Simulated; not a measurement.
# Li2SbCu, PBE with spin-orbit coupling: a self-consistent calculation at fixed positions

Program: an electronic-structure code (development build), plane waves with its own PAW datasets. The cell is a known structure type with other elements put in, then strained and with its atoms displaced. It was generated, and needn't be a real material.

## Input

Lengths are in Å, energies in eV and positions fractional. Keys for the starting density, mixing and convergence are left out.

```yaml
crystal:
  lattice:
    - [0.143811, 3.091068, 3.021357]
    - [3.193205, -0.004744, 3.169912]
    - [3.216794, 3.263211, -0.028333]
  atoms:
    - { symbol: Li, position: [0.503286, 0.513403, 0.505873] }
    - { symbol: Sb, position: [0.02727, 0.070912, 0.929154] }
    - { symbol: Cu, position: [0.749077, 0.711973, 0.840542], spin: 1, spin_axis: [0.70201, 0.71214, -0.00618] }
    - { symbol: Li, position: [0.284062, 0.195062, 0.270872] }
kpoints:
  mp_grid: { grid: [5, 5, 5], shift: [0.0, 0.5, 0.5] }
magnetization:
  noncollinear: true
  spin_orbit: true
scf:
  occupations: { method: fermi_dirac }
hamiltonian:
  pseudopotentials: { kind: paw_fr }
  xc: pbe
basis:
  ecutwfc: 420
```

## Result

- Free energy: -13522.9483 eV per cell, -3380.7371 eV per atom (its zero depends on the PAW datasets)
- Energy extrapolated to zero smearing: -13522.9451 eV per cell
- Valence electrons: 40
- k-points at the start of the run: 125
- Spin: spinor wavefunctions, with every site's spin moment under 0.01 μB

Electrons near each atom are the smooth valence density's integral over a sphere (radii in Å: Li 1.40, Sb 1.40, Cu 1.40). The spheres may overlap, only waves up to 11 Å⁻¹ are summed, and the values aren't ionic charges.

| Atom | Electrons |
|---|---|
| Li 1 | 2.77 |
| Sb 2 | 13.39 |
| Cu 3 | 18.65 |
| Li 4 | 3.00 |

Long-wave Fourier components of the smooth valence density, as the integral over the cell of the density times exp(-iG·r), in electrons:

| h k l | d, Å | Re | Im |
|---|---|---|---|
| 0 0 1 | 3.708 | 15.6 | 15.8 |
| 0 1 0 | 3.675 | 4.29 | 9.07 |
| 1 1 1 | 3.666 | 3.16 | -14.4 |
| 1 0 0 | 3.448 | 7.27 | 11.8 |
| 1 0 1 | 3.172 | -3.54 | 11.1 |
| 0 1 1 | 3.128 | -4.80 | 4.16 |
| 1 1 0 | 3.104 | -6.89 | -9.35 |
| 1 1 2 | 2.291 | 17.5 | -8.44 |
| 0 1 -1 | 2.286 | 15.9 | 4.48 |
| 1 2 1 | 2.250 | 20.8 | -4.69 |
| 1 -1 0 | 2.169 | 20.7 | -1.80 |
| 1 0 -1 | 2.160 | 18.3 | 2.79 |
| 2 1 1 | 2.157 | 20.4 | -6.45 |
| 1 0 2 | 1.961 | -6.68 | 0.47 |

This state isn't known to be the ground state.
